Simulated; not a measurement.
# La2O6V2, PBE: a self-consistent calculation at fixed positions

Program: an electronic-structure code (development build), plane waves with its own PAW datasets. The cell is a known structure type with other elements put in, then strained and with its atoms displaced. It was generated, and needn't be a real material.

## Input

Lengths are in Å, energies in eV and positions fractional. Keys for the starting density, mixing and convergence are left out.

```yaml
crystal:
  lattice:
    - [-0.04778, 3.394373, 0.04456]
    - [5.144616, -1.769193, -0.074633]
    - [0.100107, -0.097091, -7.173877]
  atoms:
    - { symbol: La, position: [0.22713, 0.459614, 0.806475] }
    - { symbol: La, position: [0.771011, 0.53969, 0.20278] }
    - { symbol: O, position: [0.935246, 0.903998, 0.803166] }
    - { symbol: O, position: [0.045437, 0.096747, 0.194223] }
    - { symbol: O, position: [0.633238, 0.275573, 0.540497] }
    - { symbol: O, position: [0.361207, 0.725341, 0.462746] }
    - { symbol: V, position: [0.499521, 0.001113, 0.995381] }
    - { symbol: V, position: [0.008072, 0.986245, 0.498046] }
    - { symbol: O, position: [0.668039, 0.323509, 0.942272] }
    - { symbol: O, position: [0.324191, 0.667425, 0.058881] }
kpoints:
  mp_grid: { grid: [6, 4, 3], shift: [0.0, 0.0, 0.0] }
magnetization:
  spin_polarized: false
scf:
  occupations: { method: fermi_dirac }
  lower_state_search: "off"
hamiltonian:
  pseudopotentials: { kind: paw }
  xc: pbe
basis:
  ecutwfc: 420
```

## Result

- Free energy: -21734.6694 eV per cell, -2173.4669 eV per atom (its zero depends on the PAW datasets)
- Energy extrapolated to zero smearing: -21734.4570 eV per cell
- Valence electrons: 84
- k-points at the start of the run: 38
- Spin: not polarised

Electrons near each atom are the smooth valence density's integral over a sphere (radii in Å: La 1.40, O 0.95, V 1.40). The spheres may overlap, only waves up to 11 Å⁻¹ are summed, and the values aren't ionic charges.

| Atom | Electrons |
|---|---|
| La 1 | 8.75 |
| La 2 | 8.69 |
| O 3 | 5.58 |
| O 4 | 5.57 |
| O 5 | 5.54 |
| O 6 | 5.57 |
| V 7 | 13.52 |
| V 8 | 11.87 |
| O 9 | 6.11 |
| O 10 | 6.08 |

Long-wave Fourier components of the smooth valence density, as its integral over the cell times exp(-iG·r), in electrons:

| h k l | d, Å | Re | Im |
|---|---|---|---|
| 0 0 1 | 7.171 | 9.02 | 0.14 |
| 0 1 0 | 5.118 | 9.20 | 0.64 |
| 0 1 1 | 4.213 | -0.70 | -0.82 |
| 0 1 -1 | 4.120 | -6.98 | -1.62 |
| 0 0 2 | 3.585 | 18.5 | 0.89 |
| 1 -1 0 | 3.247 | -1.34 | -0.79 |
| 1 0 0 | 3.194 | -0.66 | -0.14 |
| 1 -1 -1 | 2.995 | -11.1 | 1.83 |
| 0 1 2 | 2.970 | 11.5 | 0.95 |
| 1 0 -1 | 2.937 | -11.5 | 0.95 |
| 1 -1 1 | 2.922 | -13.1 | 1.33 |
| 0 1 -2 | 2.904 | 13.0 | 0.05 |
| 1 0 1 | 2.899 | -11.2 | -0.25 |
| 0 2 0 | 2.559 | 10.5 | 0.95 |

This state isn't known to be the ground state.
